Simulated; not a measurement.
# Al2O4Cu2, PBE +U: a self-consistent calculation at fixed positions

Program: an electronic-structure code (development build), plane waves with its own PAW datasets. The cell matches entry 1537362 of the Crystallography Open Database, at 1.049 times its volume per atom.

## Input

Lengths are in Å, energies in eV and positions fractional. Keys for the starting density, mixing and convergence are left out.

```yaml
crystal:
  lattice:
    - [5.99070238, 0.0, 0.0]
    - [10.56911902, 5.64339202, 0.0]
    - [5.28455951, 1.32248616, 2.49258332]
  atoms:
    - { symbol: Al, position: [0.5, 0.25, 0.5] }
    - { symbol: Al, position: [0.5, 0.75, 0.5] }
    - { symbol: O, position: [0.12, 0.06, 0.12] }
    - { symbol: O, position: [0.12, 0.56, 0.12] }
    - { symbol: O, position: [0.88, 0.44, 0.88] }
    - { symbol: O, position: [0.88, 0.94, 0.88] }
    - { symbol: Cu, position: [0.0, 0.0, 0.0] }
    - { symbol: Cu, position: [0.0, 0.5, 0.0] }
kpoints:
  mp_grid: { grid: [7, 4, 7], shift: [0.0, 0.0, 0.0] }
magnetization:
  spin_polarized: false
scf:
  occupations: { method: tetrahedron }
hamiltonian:
  pseudopotentials: { kind: paw }
  xc: pbe
  hubbard:
    projectors: all-electron-ortho-atomic
    sites: [{ species: Cu, l: d, u_eff: 4.06 }]
basis:
  ecutwfc: 420
```

## Result

- Free energy: -16599.0428 eV per cell, -2074.8804 eV per atom (its zero depends on the PAW datasets)
- Valence electrons: 68
- k-points at the start of the run: 60
- Spin: not polarised

Electrons near each atom are the smooth valence density's integral over a sphere (radii in Å: Al 1.40, O 0.95, Cu 1.40). The spheres may overlap, only waves up to 11 Å⁻¹ are summed, and the values aren't ionic charges.

| Atom | Electrons |
|---|---|
| Al 1 | 4.41 |
| Al 2 | 4.41 |
| O 3 | 5.87 |
| O 4 | 5.87 |
| O 5 | 5.87 |
| O 6 | 5.87 |
| Cu 7 | 18.36 |
| Cu 8 | 18.36 |

Eigenvalues of the Hubbard occupation matrices (for one spin):

- Cu 7 3d: 0.91 0.99 0.99 1.00 1.00
- Cu 8 3d: 0.91 0.99 0.99 1.00 1.00

Long-wave Fourier components of the smooth valence density, as its integral over the cell times exp(-iG·r), in electrons:

| h k l | d, Å | Re | Im |
|---|---|---|---|
| 1 2 1 | 5.750 | 16.9 | 0.00 |
| 2 4 2 | 2.875 | 26.2 | 0.00 |
| 0 2 0 | 2.493 | 37.7 | 0.00 |
| 0 0 1 | 2.493 | 37.7 | 0.00 |
| 1 0 0 | 2.493 | 37.7 | 0.00 |
| 1 0 1 | 2.418 | 27.2 | 0.00 |
| 1 2 0 | 2.418 | 27.2 | 0.00 |
| 0 2 1 | 2.418 | 27.2 | 0.00 |
| 1 4 1 | 2.175 | 10.8 | 0.00 |
| 1 2 2 | 2.175 | 10.8 | 0.00 |
| 2 2 1 | 2.175 | 10.8 | 0.00 |
| 2 2 2 | 2.034 | 13.2 | 0.00 |
| 2 4 1 | 2.034 | 13.2 | 0.00 |
| 1 4 2 | 2.034 | 13.2 | 0.00 |

This state isn't known to be the ground state.
